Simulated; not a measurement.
# Ni7Tm2GaB2, a composed functional: a self-consistent calculation at fixed positions

Program: an electronic-structure code (development build), plane waves with its own PAW datasets. The cell is a crystal's, with a point defect. It was generated, and needn't be a real material.

## Input

Lengths are in Å, energies in eV and positions fractional. Keys for the starting density, mixing and convergence are left out.

```yaml
crystal:
  lattice:
    - [5.14994, -0.030074, 0.093976]
    - [-2.601015, 4.44347, -0.105473]
    - [0.131055, -0.094178, 7.157573]
  atoms:
    - { symbol: Ni, position: [0.39079, 0.672219, 0.007886] }
    - { symbol: Ni, position: [0.653337, 0.329939, 0.991261] }
    - { symbol: Tm, position: [0.050536, 0.009595, 0.001872] }
    - { symbol: Ni, position: [0.4503, 0.981066, 0.290277] }
    - { symbol: Ga, position: [0.50891, 0.503628, 0.30177] }
    - { symbol: Ni, position: [0.06568, 0.551134, 0.315056] }
    - { symbol: Ni, position: [0.968613, 0.453266, 0.71969] }
    - { symbol: Ni, position: [0.501309, 0.4764, 0.695823] }
    - { symbol: Ni, position: [0.479149, 0.996582, 0.728144] }
    - { symbol: B, position: [0.354285, 0.703693, 0.477666] }
    - { symbol: B, position: [0.6225, 0.328125, 0.496324] }
    - { symbol: Tm, position: [0.978056, 0.98348, 0.509779] }
kpoints:
  mp_grid: { grid: [4, 4, 3], shift: [0.5, 0.0, 0.0] }
magnetization:
  spin_polarized: false
scf:
  occupations: { method: fermi_dirac, width: 0.0173 }
  lower_state_search: "off"
hamiltonian:
  pseudopotentials: { kind: paw }
  xc: { exchange: { rpw86: 0.84, slater: 0.16 }, correlation: lda }
basis:
  ecutwfc: 420
```

## Result

- Free energy: -71288.9635 eV per cell, -5940.7470 eV per atom (its zero depends on the PAW datasets)
- Energy extrapolated to zero smearing: -71288.9367 eV per cell
- Valence electrons: 191
- k-points at the start of the run: 24
- Spin: not polarised

Electrons near each atom are the smooth valence density's integral over a sphere (radii in Å: Ni 1.38, Tm 1.40, Ga 1.40, B 1.15). The spheres may overlap, only waves up to 11 Å⁻¹ are summed, and the values aren't ionic charges.

| Atom | Electrons |
|---|---|
| Ni 1 | 17.63 |
| Ni 2 | 17.68 |
| Tm 3 | 20.91 |
| Ni 4 | 18.36 |
| Ga 5 | 12.77 |
| Ni 6 | 18.33 |
| Ni 7 | 17.70 |
| Ni 8 | 18.07 |
| Ni 9 | 17.87 |
| B 10 | 3.47 |
| B 11 | 3.16 |
| Tm 12 | 21.01 |

Long-wave Fourier components of the smooth valence density, as its integral over the cell times exp(-iG·r), in electrons:

| h k l | d, Å | Re | Im |
|---|---|---|---|
| 0 0 1 | 7.152 | 2.74 | 6.88 |
| 1 -1 0 | 4.471 | -10.9 | -7.79 |
| 1 0 0 | 4.429 | -14.7 | -9.95 |
| 0 1 0 | 4.427 | -4.01 | 1.63 |
| 1 -1 1 | 3.870 | -0.15 | 1.15 |
| 0 1 -1 | 3.809 | -15.8 | 0.18 |
| 1 0 1 | 3.796 | -24.9 | -4.37 |
| 1 0 -1 | 3.735 | -0.72 | 0.45 |
| 0 1 1 | 3.721 | 11.8 | -7.84 |
| 1 -1 -1 | 3.717 | -4.35 | -6.14 |
| 0 0 2 | 3.576 | -2.69 | 3.40 |
| 1 -1 2 | 2.856 | 50.4 | -12.4 |
| 0 1 -2 | 2.818 | 34.3 | 2.40 |
| 1 0 2 | 2.807 | 35.1 | 7.91 |

This state isn't known to be the ground state.
